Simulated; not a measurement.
# IrO6Ba, r2SCAN with spin-orbit coupling: a self-consistent calculation at fixed positions

Program: an electronic-structure code (development build), plane waves with its own PAW datasets. The cell is a known structure type with other elements put in, at an estimated volume. It was generated, and needn't be a real material.

## Input

Lengths are in Å, energies in eV and positions fractional. Keys for the starting density, mixing and convergence are left out.

```yaml
crystal:
  lattice:
    - [3.41235, 1.970125, 2.239866]
    - [-3.41235, 1.970125, 2.239866]
    - [0.0, -3.940242, 2.239866]
  atoms:
    - { symbol: Ir, position: [0.0, 0.0, 0.0], spin: 1, spin_axis: [0.0, -0.86935, 0.49419] }
    - { symbol: O, position: [0.2369, 0.3236, 0.9315] }
    - { symbol: O, position: [0.9315, 0.2369, 0.3236] }
    - { symbol: O, position: [0.3236, 0.9315, 0.2369] }
    - { symbol: O, position: [0.7631, 0.6764, 0.0685] }
    - { symbol: O, position: [0.0685, 0.7631, 0.6764] }
    - { symbol: O, position: [0.6764, 0.0685, 0.7631] }
    - { symbol: Ba, position: [0.5, 0.5001, 0.5] }
kpoints:
  mp_grid: { grid: [4, 4, 4], shift: [0.5, 0.5, 0.5] }
magnetization:
  noncollinear: true
  spin_orbit: true
scf:
  occupations: { method: fermi_dirac, width: 0.0174 }
hamiltonian:
  pseudopotentials: { kind: paw_fr }
  xc: r2scan
basis:
  ecutwfc: 500
```

## Result

- Free energy: -21276.1171 eV per cell, -2659.5146 eV per atom (its zero depends on the PAW datasets)
- Energy extrapolated to zero smearing: -21276.1159 eV per cell
- Valence electrons: 63
- k-points at the start of the run: 64
- Spin: spinor wavefunctions
- Total spin moment of the cell: about (0.0, -0.9, 0.5) μB

Electrons near each atom are the smooth valence density's integral over a sphere (radii in Å: Ir 1.40, O 0.95, Ba 1.40). The spheres may overlap, only waves up to 11 Å⁻¹ are summed, and the values aren't ionic charges. The spin moments are the program's own, under a smooth weight round each atom that overlaps its neighbours', so an atom can show some of a neighbour's spin and they needn't add up to the total.

| Atom | Electrons | Spin moment (x, y, z), μB |
|---|---|---|
| Ir 1 | 18.47 | 0.00, 0.06, -0.03 |
| O 2 | 5.71 | 0.00, -0.14, 0.09 |
| O 3 | 5.71 | 0.00, -0.15, 0.08 |
| O 4 | 5.71 | 0.00, -0.15, 0.08 |
| O 5 | 5.71 | 0.00, -0.15, 0.09 |
| O 6 | 5.71 | 0.00, -0.15, 0.09 |
| O 7 | 5.71 | 0.00, -0.15, 0.09 |
| Ba 8 | 7.51 | 0.00, 0.00, 0.00 |

Long-wave Fourier components of the smooth valence density, as its integral over the cell times exp(-iG·r), in electrons:

| h k l | d, Å | Re | Im |
|---|---|---|---|
| 0 1 0 | 4.438 | 12.4 | 0.00 |
| 1 0 0 | 4.438 | 12.4 | 0.00 |
| 0 0 1 | 4.438 | 12.4 | 0.00 |
| 0 1 -1 | 3.412 | 12.4 | 0.00 |
| 1 0 -1 | 3.412 | 12.4 | 0.00 |
| 1 -1 0 | 3.412 | 12.4 | 0.00 |
| 1 1 0 | 2.921 | 8.48 | 0.00 |
| 0 1 1 | 2.921 | 8.48 | 0.00 |
| 1 0 1 | 2.921 | 8.48 | 0.00 |
| 1 1 -1 | 2.705 | 13.0 | 0.00 |
| 1 -1 1 | 2.705 | 13.0 | 0.00 |
| 1 -1 -1 | 2.705 | 13.0 | 0.00 |
| 1 1 1 | 2.240 | -15.4 | 0.00 |
| 0 2 0 | 2.219 | 1.74 | 0.00 |

This state isn't known to be the ground state.
